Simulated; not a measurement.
# Na2In2, a composed functional: a self-consistent calculation at fixed positions

Program: an electronic-structure code (development build), plane waves with its own PAW datasets. The cell is a known structure type with other elements put in, at an estimated volume. It was generated, and needn't be a real material.

## Input

Lengths are in Å, energies in eV and positions fractional. Keys for the starting density, mixing and convergence are left out.

```yaml
crystal:
  lattice:
    - [4.764655, 0.0, 0.0]
    - [0.0, 4.764655, 0.0]
    - [0.0, 0.0, 4.569075]
  atoms:
    - { symbol: Na, position: [0.0, 0.5, 0.5] }
    - { symbol: Na, position: [0.5, 0.0, 0.5] }
    - { symbol: In, position: [0.0, 0.0, 0.0] }
    - { symbol: In, position: [0.5, 0.5, 0.0] }
kpoints:
  mp_grid: { grid: [2, 2, 3], shift: [0, 0, 0] }
magnetization:
  spin_polarized: false
scf:
  occupations: { method: gaussian, width: 0.0286 }
hamiltonian:
  pseudopotentials: { kind: paw }
  xc: { preset: r2scan0, exx: 0.262 }
basis:
  ecutwfc: 500
```

## Result

The hybrid ran on the mesh above. Its free energy and density were then corrected to a 4×4×4 mesh, by adding the change that an r2SCAN run showed between the two meshes.

- Free energy: -14200.4174 eV per cell, -3550.1044 eV per atom (its zero depends on the PAW datasets)
- Valence electrons: 44
- k-points at the start of the run: 6
- Spin: not polarised

Electrons near each atom are the smooth valence density's integral over a sphere (radii in Å: Na 1.40, In 1.40). The spheres may overlap, only waves up to 11 Å⁻¹ are summed, and the values aren't ionic charges.

| Atom | Electrons |
|---|---|
| Na 1 | 8.31 |
| Na 2 | 8.31 |
| In 3 | 11.36 |
| In 4 | 11.36 |

Long-wave Fourier components of the smooth valence density, as its integral over the cell times exp(-iG·r), in electrons:

| h k l | d, Å | Re | Im |
|---|---|---|---|
| 0 0 1 | 4.569 | 4.83 | 0.00 |
| 1 1 0 | 3.369 | 2.64 | 0.00 |
| 1 -1 0 | 3.369 | 2.64 | 0.00 |
| 1 1 1 | 2.712 | 26.4 | 0.00 |
| 1 1 -1 | 2.712 | 26.4 | 0.00 |
| 1 -1 1 | 2.712 | 26.4 | 0.00 |
| 1 -1 -1 | 2.712 | 26.4 | 0.00 |
| 0 2 0 | 2.382 | 23.8 | 0.00 |
| 2 0 0 | 2.382 | 23.8 | 0.00 |
| 0 0 2 | 2.284 | 23.1 | 0.00 |
| 0 2 1 | 2.112 | -0.92 | 0.00 |
| 0 2 -1 | 2.112 | -0.92 | 0.00 |
| 2 0 1 | 2.112 | -0.92 | 0.00 |
| 2 0 -1 | 2.112 | -0.92 | 0.00 |

This state isn't known to be the ground state.
